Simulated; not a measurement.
# O16Cu4Al8, r2SCAN: a self-consistent calculation at fixed positions

Program: an electronic-structure code (development build), plane waves with its own PAW datasets. The cell is a slab in vacuum. It was generated, and needn't be a real material.

## Input

Lengths are in Å, energies in eV and positions fractional. Keys for the starting density, mixing and convergence are left out.

```yaml
crystal:
  lattice:
    - [5.897199, 0.0, 0.0]
    - [2.86015, -4.804511, 0.0]
    - [0.0, 0.0, 25.88192808]
  atoms:
    - { symbol: O, position: [0.498789, 0.476753, 0.37638326] }
    - { symbol: O, position: [0.885363, 0.794763, 0.55604243] }
    - { symbol: O, position: [0.686944, 0.129096, 0.46502503] }
    - { symbol: O, position: [0.085526, 0.447533, 0.64901942] }
    - { symbol: O, position: [0.495572, 0.973091, 0.37486014] }
    - { symbol: O, position: [0.891704, 0.285759, 0.55566472] }
    - { symbol: O, position: [0.990389, 0.980895, 0.37573387] }
    - { symbol: O, position: [0.386224, 0.290285, 0.55729389] }
    - { symbol: O, position: [0.997387, 0.47611, 0.37448569] }
    - { symbol: O, position: [0.379269, 0.794115, 0.55871013] }
    - { symbol: O, position: [0.181171, 0.141868, 0.46568665] }
    - { symbol: O, position: [0.584123, 0.442632, 0.64800536] }
    - { symbol: O, position: [0.683331, 0.626352, 0.46573886] }
    - { symbol: O, position: [0.068344, 0.949492, 0.64845814] }
    - { symbol: O, position: [0.192738, 0.639412, 0.46537012] }
    - { symbol: O, position: [0.570563, 0.955952, 0.64906265] }
    - { symbol: Cu, position: [0.350531, 0.298532, 0.48764742], spin: 1.0 }
    - { symbol: Cu, position: [0.749952, 0.610949, 0.67158552], spin: 1.0 }
    - { symbol: Cu, position: [0.311286, 0.312737, 0.35029531], spin: 1.0 }
    - { symbol: Cu, position: [0.705062, 0.623883, 0.53517566], spin: 1.0 }
    - { symbol: Al, position: [0.846327, 0.808513, 0.42190869] }
    - { symbol: Al, position: [0.221517, 0.124932, 0.60231596] }
    - { symbol: Al, position: [0.342678, 0.807016, 0.41964237] }
    - { symbol: Al, position: [0.724654, 0.118291, 0.6053679] }
    - { symbol: Al, position: [0.834927, 0.306115, 0.42002009] }
    - { symbol: Al, position: [0.229487, 0.622096, 0.60057747] }
    - { symbol: Al, position: [0.658041, 0.636622, 0.32841448] }
    - { symbol: Al, position: [0.033905, 0.961329, 0.51215107] }
kpoints:
  mp_grid: { grid: [4, 4, 1], shift: [0.0, 0.0, 0.0] }
magnetization:
  spin_polarized: true
scf:
  occupations: { method: fermi_dirac }
hamiltonian:
  pseudopotentials: { kind: paw }
  xc: r2scan
efield:
  axis: 3
  dipole_correction: true
basis:
  ecutwfc: 500
```

## Result

- Free energy: -39956.7082 eV per cell, -1427.0253 eV per atom (its zero depends on the PAW datasets)
- Energy extrapolated to zero smearing: -39956.5993 eV per cell
- Valence electrons: 196
- k-points at the start of the run: 10
- Spin: collinear
- Total spin moment of the cell: about 5.9 μB

Electrons near each atom are the smooth valence density's integral over a sphere (radii in Å: O 0.95, Cu 1.40, Al 1.40). The spheres may overlap, only waves up to 11 Å⁻¹ are summed, and the values aren't ionic charges. The spin moments are the program's own, from other spheres that don't overlap.

| Atom | Electrons | Spin moment, μB |
|---|---|---|
| O 1 | 5.80 | 0.07 |
| O 2 | 5.83 | 0.06 |
| O 3 | 5.85 | 0.06 |
| O 4 | 5.71 | 0.29 |
| O 5 | 5.82 | 0.11 |
| O 6 | 5.88 | 0.13 |
| O 7 | 5.73 | 0.01 |
| O 8 | 5.84 | 0.06 |
| O 9 | 5.85 | 0.09 |
| O 10 | 5.88 | 0.07 |
| O 11 | 5.86 | 0.08 |
| O 12 | 5.70 | 0.33 |
| O 13 | 5.83 | 0.06 |
| O 14 | 5.66 | 0.09 |
| O 15 | 5.88 | 0.10 |
| O 16 | 5.71 | 0.33 |
| Cu 17 | 20.45 | 0.74 |
| Cu 18 | 19.50 | 0.83 |
| Cu 19 | 19.78 | 0.40 |
| Cu 20 | 20.35 | 0.76 |
| Al 21 | 2.92 | 0.00 |
| Al 22 | 2.88 | 0.00 |
| Al 23 | 3.00 | 0.00 |
| Al 24 | 2.93 | 0.00 |
| Al 25 | 3.06 | 0.00 |
| Al 26 | 2.94 | 0.00 |
| Al 27 | 2.09 | 0.13 |
| Al 28 | 3.01 | 0.00 |

Long-wave Fourier components of the smooth valence density, as the integral over the cell of the density times exp(-iG·r), in electrons:

| h k l | d, Å | Re | Im |
|---|---|---|---|
| 0 0 1 | 25.882 | -153 | 8.44 |
| 0 0 2 | 12.941 | 59.6 | -6.57 |
| 0 0 3 | 8.627 | 14.3 | -2.71 |
| 0 0 4 | 6.471 | -23.7 | 5.53 |
| 0 0 5 | 5.176 | -16.6 | 6.52 |
| 1 0 0 | 5.067 | -19.0 | 4.20 |
| 1 1 0 | 4.985 | -36.8 | -3.18 |
| 1 0 1 | 4.973 | -13.0 | 4.43 |
| 1 0 -1 | 4.973 | 45.0 | -6.38 |
| 1 1 1 | 4.895 | 48.1 | 0.33 |
| 1 1 -1 | 4.895 | 4.11 | 0.71 |
| 0 1 0 | 4.804 | -33.4 | -8.10 |
| 0 1 1 | 4.724 | 0.53 | 1.25 |
| 0 1 -1 | 4.724 | 46.9 | 14.5 |

This state isn't known to be the ground state.
